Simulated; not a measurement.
# STe5AuO2, r2SCAN: a self-consistent calculation at fixed positions

Program: an electronic-structure code (development build), plane waves with its own PAW datasets. The cell is a crystal's, with a point defect. It was generated, and needn't be a real material.

## Input

Lengths are in Å, energies in eV and positions fractional. Keys for the starting density, mixing and convergence are left out.

```yaml
crystal:
  lattice:
    - [6.754981, -0.086834, 0.123235]
    - [-1.505193, 6.295213, -0.073806]
    - [0.057644, -1.364963, 6.354065]
  atoms:
    - { symbol: S, position: [0.076462, 0.755473, 0.697989] }
    - { symbol: Te, position: [0.920284, 0.243795, 0.342267] }
    - { symbol: Te, position: [0.303779, 0.944283, 0.197265] }
    - { symbol: Te, position: [0.700138, 0.024217, 0.789337] }
    - { symbol: Au, position: [0.034718, 0.020819, 0.007281] }
    - { symbol: O, position: [0.543417, 0.442023, 0.559412] }
    - { symbol: O, position: [0.437585, 0.572382, 0.437811] }
    - { symbol: Te, position: [0.240593, 0.322731, 0.893859] }
    - { symbol: Te, position: [0.753665, 0.670799, 0.111291] }
kpoints:
  mp_grid: { grid: [3, 3, 3], shift: [0.0, 0.5, 0.5] }
magnetization:
  spin_polarized: false
scf:
  occupations: { method: fermi_dirac, width: 0.0752 }
  lower_state_search: "off"
hamiltonian:
  pseudopotentials: { kind: paw }
  xc: r2scan
basis:
  ecutwfc: 500
```

## Result

- Free energy: -50167.1569 eV per cell, -5574.1285 eV per atom (its zero depends on the PAW datasets)
- Energy extrapolated to zero smearing: -50167.0450 eV per cell
- Valence electrons: 117
- k-points at the start of the run: 14
- Spin: not polarised

Electrons near each atom are the smooth valence density's integral over a sphere (radii in Å: S 1.32, Te 1.40, Au 1.40, O 0.95). The spheres may overlap, only waves up to 11 Å⁻¹ are summed, and the values aren't ionic charges.

| Atom | Electrons |
|---|---|
| S 1 | 5.02 |
| Te 2 | 13.90 |
| Te 3 | 13.98 |
| Te 4 | 13.84 |
| Au 5 | 18.44 |
| O 6 | 5.34 |
| O 7 | 5.33 |
| Te 8 | 14.02 |
| Te 9 | 13.81 |

Long-wave Fourier components of the smooth valence density, as its integral over the cell times exp(-iG·r), in electrons:

| h k l | d, Å | Re | Im |
|---|---|---|---|
| 1 0 0 | 6.548 | 14.7 | 0.18 |
| 0 0 1 | 6.342 | 26.4 | -7.68 |
| 0 1 0 | 6.126 | 20.7 | -8.07 |
| 1 -1 0 | 5.146 | 24.4 | 8.42 |
| 0 1 -1 | 4.979 | 15.3 | 3.31 |
| 1 0 -1 | 4.614 | 16.9 | -0.76 |
| 1 0 1 | 4.499 | 13.8 | -12.1 |
| 1 -1 1 | 4.357 | 11.8 | -2.86 |
| 1 1 0 | 4.011 | 8.61 | -12.2 |
| 0 1 1 | 3.994 | 26.7 | 3.53 |
| 1 -1 -1 | 3.712 | 31.9 | -10.3 |
| 1 1 -1 | 3.660 | 21.8 | 3.52 |
| 2 0 0 | 3.274 | -10.4 | 1.26 |
| 2 -1 0 | 3.236 | -4.55 | 1.23 |

This state isn't known to be the ground state.
